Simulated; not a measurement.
# Li3Zn3P3, PBE: a self-consistent calculation at fixed positions

Program: an electronic-structure code (development build), plane waves with its own PAW datasets. The cell is a slab in vacuum. It was generated, and needn't be a real material.

## Input

Lengths are in Å, energies in eV and positions fractional. Keys for the starting density, mixing and convergence are left out.

```yaml
crystal:
  lattice:
    - [4.081718, 0.0, 0.0]
    - [2.000931, 3.588473, 0.0]
    - [0.0, 0.0, 27.23734031]
  atoms:
    - { symbol: Li, position: [0.856661, 0.821801, 0.34766342] }
    - { symbol: Li, position: [0.198232, 0.150804, 0.47607945] }
    - { symbol: Li, position: [0.499411, 0.483476, 0.59878178] }
    - { symbol: Zn, position: [0.518483, 0.498186, 0.40825376] }
    - { symbol: Zn, position: [0.818543, 0.82375, 0.53942949] }
    - { symbol: Zn, position: [0.154348, 0.152248, 0.65233658] }
    - { symbol: P, position: [0.115465, 0.193449, 0.38076326] }
    - { symbol: P, position: [0.505669, 0.492197, 0.50232504] }
    - { symbol: P, position: [0.841556, 0.78196, 0.6295916] }
kpoints:
  mp_grid: { grid: [5, 5, 1], shift: [0.0, 0.5, 0.0] }
magnetization:
  spin_polarized: false
scf:
  occupations: { method: fermi_dirac }
hamiltonian:
  pseudopotentials: { kind: paw }
  xc: pbe
basis:
  ecutwfc: 420
efield:
  axis: 3
  dipole_correction: true
```

## Result

- Free energy: -12841.7828 eV per cell, -1426.8648 eV per atom (its zero depends on the PAW datasets)
- Energy extrapolated to zero smearing: -12841.7722 eV per cell
- Valence electrons: 60
- k-points at the start of the run: 13
- Spin: not polarised

Electrons near each atom are the smooth valence density's integral over a sphere (radii in Å: Li 1.40, Zn 1.40, P 1.39). The spheres may overlap, only waves up to 11 Å⁻¹ are summed, and the values aren't ionic charges.

| Atom | Electrons |
|---|---|
| Li 1 | 2.70 |
| Li 2 | 2.92 |
| Li 3 | 2.92 |
| Zn 4 | 11.32 |
| Zn 5 | 11.24 |
| Zn 6 | 11.20 |
| P 7 | 4.58 |
| P 8 | 4.55 |
| P 9 | 4.60 |

Long-wave Fourier components of the smooth valence density, as its integral over the cell times exp(-iG·r), in electrons:

| h k l | d, Å | Re | Im |
|---|---|---|---|
| 0 0 1 | 27.237 | -47.5 | 5.31 |
| 0 0 2 | 13.619 | 18.8 | -5.13 |
| 0 0 3 | 9.079 | 7.11 | -0.31 |
| 0 0 4 | 6.809 | -16.0 | 5.01 |
| 0 0 5 | 5.447 | 8.11 | -2.88 |
| 0 0 6 | 4.540 | 4.53 | -6.52 |
| 0 0 7 | 3.891 | -10.1 | 17.2 |
| 0 1 0 | 3.588 | -0.95 | 0.49 |
| 1 0 0 | 3.565 | 0.54 | 1.95 |
| 0 1 1 | 3.558 | 4.04 | 5.33 |
| 0 1 -1 | 3.558 | 0.31 | -10.5 |
| 1 0 1 | 3.535 | 4.31 | 3.54 |
| 1 0 -1 | 3.535 | -1.57 | -11.3 |
| 1 1 0 | 3.531 | 0.00 | -2.61 |

This state isn't known to be the ground state.
